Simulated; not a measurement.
# B2Rb6P4, r2SCAN: a self-consistent calculation at fixed positions

Program: an electronic-structure code (development build), plane waves with its own PAW datasets. The cell is strained, with displaced atoms. It was generated, and needn't be a real material.

## Input

Lengths are in Å, energies in eV and positions fractional. Keys for the starting density, mixing and convergence are left out.

```yaml
crystal:
  lattice:
    - [4.716743, 4.536053, 0.052114]
    - [4.60784, -4.423563, 0.113498]
    - [3.077438, 0.097637, -8.948321]
  atoms:
    - { symbol: B, position: [0.18272, 0.780152, 0.751813] }
    - { symbol: B, position: [0.784287, 0.217554, 0.239693] }
    - { symbol: Rb, position: [0.170207, 0.853681, 0.243905] }
    - { symbol: Rb, position: [0.835594, 0.156167, 0.754512] }
    - { symbol: P, position: [0.095102, 0.652328, 0.655461] }
    - { symbol: P, position: [0.347763, 0.919739, 0.845828] }
    - { symbol: P, position: [0.894976, 0.317166, 0.357207] }
    - { symbol: P, position: [0.652109, 0.100101, 0.154714] }
    - { symbol: Rb, position: [0.36144, 0.250158, 0.481266] }
    - { symbol: Rb, position: [0.753282, 0.651877, 0.018616] }
    - { symbol: Rb, position: [0.645687, 0.745081, 0.531616] }
    - { symbol: Rb, position: [0.222632, 0.339887, 0.985209] }
kpoints:
  mp_grid: { grid: [3, 3, 2], shift: [0.0, 0.0, 0.5] }
magnetization:
  spin_polarized: false
scf:
  occupations: { method: gaussian, width: 0.0109 }
  lower_state_search: "off"
hamiltonian:
  pseudopotentials: { kind: paw }
  xc: r2scan
basis:
  ecutwfc: 500
```

## Result

- Free energy: -23022.5052 eV per cell, -1918.5421 eV per atom (its zero depends on the PAW datasets)
- Energy extrapolated to zero smearing: -23022.5052 eV per cell
- Valence electrons: 80
- k-points at the start of the run: 9
- Spin: not polarised

Electrons near each atom are the smooth valence density's integral over a sphere (radii in Å: B 1.15, Rb 1.40, P 1.39). The spheres may overlap, only waves up to 11 Å⁻¹ are summed, and the values aren't ionic charges.

| Atom | Electrons |
|---|---|
| B 1 | 3.30 |
| B 2 | 3.48 |
| Rb 3 | 7.46 |
| Rb 4 | 7.47 |
| P 5 | 5.02 |
| P 6 | 4.56 |
| P 7 | 4.81 |
| P 8 | 4.95 |
| Rb 9 | 7.48 |
| Rb 10 | 7.48 |
| Rb 11 | 7.47 |
| Rb 12 | 7.48 |

Long-wave Fourier components of the smooth valence density, as its integral over the cell times exp(-iG·r), in electrons:

| h k l | d, Å | Re | Im |
|---|---|---|---|
| 0 0 1 | 9.001 | 0.66 | 0.66 |
| 1 0 0 | 6.362 | 3.11 | 0.55 |
| 0 1 0 | 6.245 | 4.19 | -1.36 |
| 1 0 1 | 5.874 | 5.39 | 0.37 |
| 0 1 1 | 5.715 | -4.71 | -0.59 |
| 1 0 -1 | 4.708 | 2.17 | -0.91 |
| 0 1 -1 | 4.696 | 2.15 | 0.64 |
| 1 1 1 | 4.577 | -2.36 | -2.41 |
| 0 0 2 | 4.500 | 2.57 | -1.37 |
| 1 -1 0 | 4.479 | -2.25 | -0.30 |
| 1 1 0 | 4.435 | -3.42 | -1.03 |
| 1 0 2 | 4.154 | -6.84 | 0.76 |
| 0 1 2 | 4.073 | -6.79 | 0.24 |
| 1 -1 1 | 4.032 | -6.62 | 0.53 |

This state isn't known to be the ground state.
